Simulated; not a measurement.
# O6YSrCuTe, PBE: a self-consistent calculation at fixed positions

Program: an electronic-structure code (development build), plane waves with its own PAW datasets. The cell is a crystal's, with a point defect. It was generated, and needn't be a real material.

## Input

Lengths are in Å, energies in eV and positions fractional. Keys for the starting density, mixing and convergence are left out.

```yaml
crystal:
  lattice:
    - [-0.082393, 5.412678, 0.024773]
    - [5.402763, -0.082393, -0.058813]
    - [2.706028, 2.645832, -4.105084]
  atoms:
    - { symbol: O, position: [0.194057, 0.311112, 0.995016] }
    - { symbol: O, position: [0.302363, 0.799445, 0.002461] }
    - { symbol: O, position: [0.798163, 0.711258, 0.003273] }
    - { symbol: O, position: [0.702558, 0.21887, 0.994673] }
    - { symbol: O, position: [0.274749, 0.256529, 0.442006] }
    - { symbol: O, position: [0.745305, 0.72756, 0.538707] }
    - { symbol: "Y", position: [0.766841, 0.266764, 0.478272] }
    - { symbol: Sr, position: [0.206467, 0.743957, 0.510517] }
    - { symbol: Cu, position: [0.972133, 0.007795, 0.01194] }
    - { symbol: Te, position: [0.490237, 0.492166, 0.006338] }
kpoints:
  mp_grid: { grid: [4, 4, 5], shift: [0.5, 0.0, 0.0] }
magnetization:
  spin_polarized: false
scf:
  occupations: { method: fermi_dirac, width: 0.0573 }
  lower_state_search: "off"
hamiltonian:
  pseudopotentials: { kind: paw }
  xc: pbe
basis:
  ecutwfc: 420
```

## Result

- Free energy: -24404.6413 eV per cell, -2440.4641 eV per atom (its zero depends on the PAW datasets)
- Energy extrapolated to zero smearing: -24404.6377 eV per cell
- Valence electrons: 92
- k-points at the start of the run: 40
- Spin: not polarised

Electrons near each atom are the smooth valence density's integral over a sphere (radii in Å: O 0.95, Y 1.40, Sr 1.40, Cu 1.40, Te 1.40). The spheres may overlap, only waves up to 11 Å⁻¹ are summed, and the values aren't ionic charges.

| Atom | Electrons |
|---|---|
| O 1 | 5.81 |
| O 2 | 5.73 |
| O 3 | 5.77 |
| O 4 | 5.80 |
| O 5 | 5.84 |
| O 6 | 5.77 |
| Y 7 | 8.62 |
| Sr 8 | 8.15 |
| Cu 9 | 19.37 |
| Te 10 | 15.76 |

Long-wave Fourier components of the smooth valence density, as its integral over the cell times exp(-iG·r), in electrons:

| h k l | d, Å | Re | Im |
|---|---|---|---|
| 0 1 1 | 4.552 | 1.76 | -1.77 |
| 1 0 0 | 4.530 | 6.24 | 3.18 |
| 1 0 1 | 4.494 | 1.36 | 0.82 |
| 0 1 0 | 4.461 | 2.10 | -1.85 |
| 0 0 1 | 4.087 | 25.5 | -2.64 |
| 1 -1 0 | 3.881 | 22.2 | 1.45 |
| 1 1 1 | 3.765 | 22.8 | 0.97 |
| 1 -1 -1 | 2.846 | 21.5 | 7.09 |
| 1 -1 1 | 2.784 | 21.3 | 3.85 |
| 1 1 2 | 2.782 | 22.2 | 0.10 |
| 1 1 0 | 2.757 | 21.2 | 2.91 |
| 2 0 1 | 2.705 | 25.1 | 5.24 |
| 0 2 1 | 2.700 | 24.9 | 0.83 |
| 0 1 2 | 2.454 | 10.3 | -2.16 |

This state isn't known to be the ground state.
